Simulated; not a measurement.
# O4Na4Cu4, PBE +U: a self-consistent calculation at fixed positions

Program: an electronic-structure code (development build), plane waves with its own PAW datasets. The cell matches entry 1536949 of the Crystallography Open Database, at 0.962 times its volume per atom.

## Input

Lengths are in Å, energies in eV and positions fractional. Keys for the starting density, mixing and convergence are left out.

```yaml
crystal:
  lattice:
    - [-4.37427869, 4.37427869, 2.30339514]
    - [4.37427869, -4.37427869, 2.30339514]
    - [4.37427869, 4.37427869, -2.30339514]
  atoms:
    - { symbol: O, position: [0.0, 0.2917, 0.2917] }
    - { symbol: O, position: [0.2917, 0.0, 0.2917] }
    - { symbol: O, position: [0.0, 0.7083, 0.7083] }
    - { symbol: O, position: [0.7083, 0.0, 0.7083] }
    - { symbol: Na, position: [0.1736, 0.5, 0.6736] }
    - { symbol: Na, position: [0.5, 0.8264, 0.3264] }
    - { symbol: Na, position: [0.8264, 0.5, 0.3264] }
    - { symbol: Na, position: [0.5, 0.1736, 0.6736] }
    - { symbol: Cu, position: [0.1483, 0.1483, 0.2966] }
    - { symbol: Cu, position: [0.1483, 0.8517, 0.0] }
    - { symbol: Cu, position: [0.8517, 0.8517, 0.7034] }
    - { symbol: Cu, position: [0.8517, 0.1483, 0.0] }
kpoints:
  mp_grid: { grid: [5, 5, 3], shift: [0.5, 0.5, 0.5] }
magnetization:
  spin_polarized: true
scf:
  occupations: { method: fermi_dirac }
hamiltonian:
  pseudopotentials: { kind: paw }
  xc: pbe
  hubbard:
    projectors: all-electron-ortho-atomic
    sites: [{ species: Cu, l: d, u_eff: 4.8 }]
basis:
  ecutwfc: 420
```

## Result

- Free energy: -34715.2274 eV per cell, -2892.9356 eV per atom (its zero depends on the PAW datasets)
- Energy extrapolated to zero smearing: -34715.2274 eV per cell
- Valence electrons: 136
- k-points at the start of the run: 24
- Spin: collinear, with every site's spin moment under 0.01 μB

Electrons near each atom are the smooth valence density's integral over a sphere (radii in Å: O 0.95, Na 1.40, Cu 1.40). The spheres may overlap, only waves up to 11 Å⁻¹ are summed, and the values aren't ionic charges.

| Atom | Electrons |
|---|---|
| O 1 | 5.73 |
| O 2 | 5.73 |
| O 3 | 5.73 |
| O 4 | 5.73 |
| Na 5 | 8.48 |
| Na 6 | 8.48 |
| Na 7 | 8.48 |
| Na 8 | 8.48 |
| Cu 9 | 19.30 |
| Cu 10 | 19.30 |
| Cu 11 | 19.30 |
| Cu 12 | 19.30 |

Long-wave Fourier components of the smooth valence density, as the integral over the cell of the density times exp(-iG·r), in electrons:

| h k l | d, Å | Re | Im |
|---|---|---|---|
| 0 0 1 | 6.186 | 4.10 | 0.00 |
| 1 -1 0 | 6.186 | 4.10 | 0.00 |
| 1 -1 1 | 4.374 | -11.2 | 0.00 |
| 1 -1 -1 | 4.374 | -11.2 | 0.00 |
| 0 1 0 | 4.076 | 38.6 | 0.00 |
| 0 1 -1 | 4.076 | 38.6 | 0.00 |
| 1 0 0 | 4.076 | 38.6 | 0.00 |
| 1 0 -1 | 4.076 | 38.6 | 0.00 |
| 0 0 2 | 3.093 | -26.4 | 0.00 |
| 2 -2 0 | 3.093 | -26.4 | 0.00 |
| 0 1 1 | 2.982 | -6.29 | 0.00 |
| 0 1 -2 | 2.982 | -6.29 | 0.00 |
| 1 0 1 | 2.982 | -6.29 | 0.00 |
| 1 0 -2 | 2.982 | -6.29 | 0.00 |

This state isn't known to be the ground state.
